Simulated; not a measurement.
# Cr2AlB2Pt2O4, BLYP: a self-consistent calculation at fixed positions

Program: an electronic-structure code (development build), plane waves with its own PAW datasets. The cell is a stack of two films. It was generated, and needn't be a real material.

## Input

Lengths are in Å, energies in eV and positions fractional. Keys for the starting density, mixing and convergence are left out.

```yaml
crystal:
  lattice:
    - [3.023375, -0.005589, 0.05045]
    - [-0.009341, 5.113957, 0.042727]
    - [0.128206, 0.064963, 7.89691]
  atoms:
    - { symbol: Cr, position: [0.80461, 0.419669, 0.14181] }
    - { symbol: Cr, position: [0.780167, 0.870756, 0.034873] }
    - { symbol: Al, position: [0.24924, 0.067561, 0.293296] }
    - { symbol: B, position: [0.29075, 0.695184, 0.211538] }
    - { symbol: B, position: [0.283747, 0.460352, 0.36434] }
    - { symbol: Pt, position: [0.222077, 0.395089, 0.929946] }
    - { symbol: Pt, position: [0.75556, 0.88533, 0.678608] }
    - { symbol: O, position: [0.237484, 0.654221, 0.599444] }
    - { symbol: O, position: [0.223419, 0.166618, 0.760496] }
    - { symbol: O, position: [0.723781, 0.196617, 0.497536] }
    - { symbol: O, position: [0.757546, 0.635483, 0.85409] }
kpoints:
  mp_grid: { grid: [6, 4, 3], shift: [0.0, 0.5, 0.0] }
magnetization:
  spin_polarized: false
scf:
  occupations: { method: methfessel_paxton, width: 0.2214 }
  lower_state_search: "off"
hamiltonian:
  pseudopotentials: { kind: paw }
  xc: blyp
basis:
  ecutwfc: 420
```

## Result

- Free energy: -34984.1812 eV per cell, -3180.3801 eV per atom (its zero depends on the PAW datasets)
- Energy extrapolated to zero smearing: -34984.1809 eV per cell
- Valence electrons: 97
- k-points at the start of the run: 36
- Spin: not polarised

Electrons near each atom are the smooth valence density's integral over a sphere (radii in Å: Cr 1.40, Al 1.40, B 1.15, Pt 1.40, O 0.95). The spheres may overlap, only waves up to 11 Å⁻¹ are summed, and the values aren't ionic charges.

| Atom | Electrons |
|---|---|
| Cr 1 | 14.62 |
| Cr 2 | 13.78 |
| Al 3 | 2.47 |
| B 4 | 3.27 |
| B 5 | 2.66 |
| Pt 6 | 17.98 |
| Pt 7 | 17.41 |
| O 8 | 5.60 |
| O 9 | 5.75 |
| O 10 | 5.51 |
| O 11 | 5.93 |

Long-wave Fourier components of the smooth valence density, as its integral over the cell times exp(-iG·r), in electrons:

| h k l | d, Å | Re | Im |
|---|---|---|---|
| 0 0 1 | 7.893 | 20.5 | 15.5 |
| 0 1 0 | 5.113 | -6.50 | 3.11 |
| 0 1 1 | 4.324 | -20.5 | 7.23 |
| 0 1 -1 | 4.259 | -6.23 | -12.3 |
| 0 0 2 | 3.946 | 5.08 | -13.4 |
| 0 1 2 | 3.150 | 7.74 | -11.7 |
| 0 1 -2 | 3.099 | -14.9 | 5.89 |
| 1 0 0 | 3.022 | 7.15 | 15.1 |
| 1 0 1 | 2.854 | 10.3 | 2.44 |
| 1 0 -1 | 2.792 | 1.07 | 2.69 |
| 0 0 3 | 2.631 | 3.75 | -0.21 |
| 1 -1 0 | 2.606 | 10.3 | 13.9 |
| 1 1 0 | 2.597 | -15.0 | 12.1 |
| 0 2 0 | 2.557 | 0.30 | 19.6 |

This state isn't known to be the ground state.
